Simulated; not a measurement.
# Er2La2Zn2In6, a composed functional +U: a self-consistent calculation at fixed positions

Program: an electronic-structure code (development build), plane waves with its own PAW datasets. The cell is a known structure type with other elements put in, then strained and with its atoms displaced. It was generated, and needn't be a real material.

## Input

Lengths are in Å, energies in eV and positions fractional. Keys for the starting density, mixing and convergence are left out.

```yaml
crystal:
  lattice:
    - [4.122085, -0.1106, -0.036862]
    - [2.263648, -7.82939, -0.004233]
    - [0.098205, 0.020649, -11.176194]
  atoms:
    - { symbol: Er, position: [0.766348, 0.532799, 0.753347] }
    - { symbol: Er, position: [0.273425, 0.477578, 0.235674] }
    - { symbol: La, position: [0.990727, 0.999984, 0.995693] }
    - { symbol: La, position: [0.008937, 0.008301, 0.51603] }
    - { symbol: Zn, position: [0.504595, 0.079689, 0.745657] }
    - { symbol: Zn, position: [0.528985, 0.926805, 0.246257] }
    - { symbol: In, position: [0.394287, 0.233928, 0.927977] }
    - { symbol: In, position: [0.556236, 0.778718, 0.431162] }
    - { symbol: In, position: [0.630292, 0.755696, 0.062542] }
    - { symbol: In, position: [0.399708, 0.228604, 0.579345] }
    - { symbol: In, position: [0.067142, 0.90343, 0.740462] }
    - { symbol: In, position: [0.884183, 0.113254, 0.244004] }
kpoints:
  mp_grid: { grid: [5, 3, 2], shift: [0.5, 0.5, 0.5] }
magnetization:
  spin_polarized: false
scf:
  occupations: { method: fermi_dirac }
hamiltonian:
  pseudopotentials: { kind: paw }
  xc:
    exchange: { pbe: { weight: 1.0, kappa: 1.02, mu: 0.2321 } }
    correlation: { pbe: { weight: 1.0, beta: 0.0627 } }
  hubbard:
    projectors: all-electron-ortho-atomic
    sites: [{ species: In, l: d, u_eff: 4.35 }]
basis:
  ecutwfc: 420
```

## Result

- Free energy: -77087.3468 eV per cell, -6423.9456 eV per atom (its zero depends on the PAW datasets)
- Energy extrapolated to zero smearing: -77086.6355 eV per cell
- Valence electrons: 168
- k-points at the start of the run: 15
- Spin: not polarised

Electrons near each atom are the smooth valence density's integral over a sphere (radii in Å: Er 1.40, La 1.40, Zn 1.40, In 1.40). The spheres may overlap, only waves up to 11 Å⁻¹ are summed, and the values aren't ionic charges.

| Atom | Electrons |
|---|---|
| Er 1 | 19.83 |
| Er 2 | 19.84 |
| La 3 | 8.53 |
| La 4 | 8.66 |
| Zn 5 | 11.94 |
| Zn 6 | 11.60 |
| In 7 | 11.67 |
| In 8 | 11.66 |
| In 9 | 11.62 |
| In 10 | 11.81 |
| In 11 | 11.82 |
| In 12 | 11.66 |

Eigenvalues of the Hubbard occupation matrices (for one spin):

- In 7 4d: 0.99 1.00 1.00 1.00 1.00
- In 8 4d: 0.99 1.00 1.00 1.00 1.00
- In 9 4d: 1.00 1.00 1.00 1.00 1.00
- In 10 4d: 0.99 1.00 1.00 1.00 1.00
- In 11 4d: 0.99 1.00 1.00 1.00 1.00
- In 12 4d: 1.00 1.00 1.00 1.00 1.00

Long-wave Fourier components of the smooth valence density, as its integral over the cell times exp(-iG·r), in electrons:

| h k l | d, Å | Re | Im |
|---|---|---|---|
| 0 0 1 | 11.175 | 2.53 | 2.77 |
| 0 1 0 | 7.766 | 22.6 | -0.61 |
| 0 1 -1 | 6.390 | -13.0 | -2.04 |
| 0 1 1 | 6.364 | 4.69 | 1.93 |
| 0 0 2 | 5.587 | -37.3 | -7.00 |
| 0 1 -2 | 4.545 | 18.7 | 1.87 |
| 0 1 2 | 4.526 | 15.8 | 1.34 |
| 1 1 0 | 4.033 | -16.8 | 3.93 |
| 1 0 0 | 3.929 | -22.5 | 3.31 |
| 0 2 0 | 3.883 | 22.7 | -3.95 |
| 1 1 1 | 3.813 | 9.28 | -1.28 |
| 1 1 -1 | 3.774 | -14.3 | 8.36 |
| 1 0 1 | 3.728 | -11.0 | 8.36 |
| 0 0 3 | 3.725 | -2.30 | 2.43 |

This state isn't known to be the ground state.
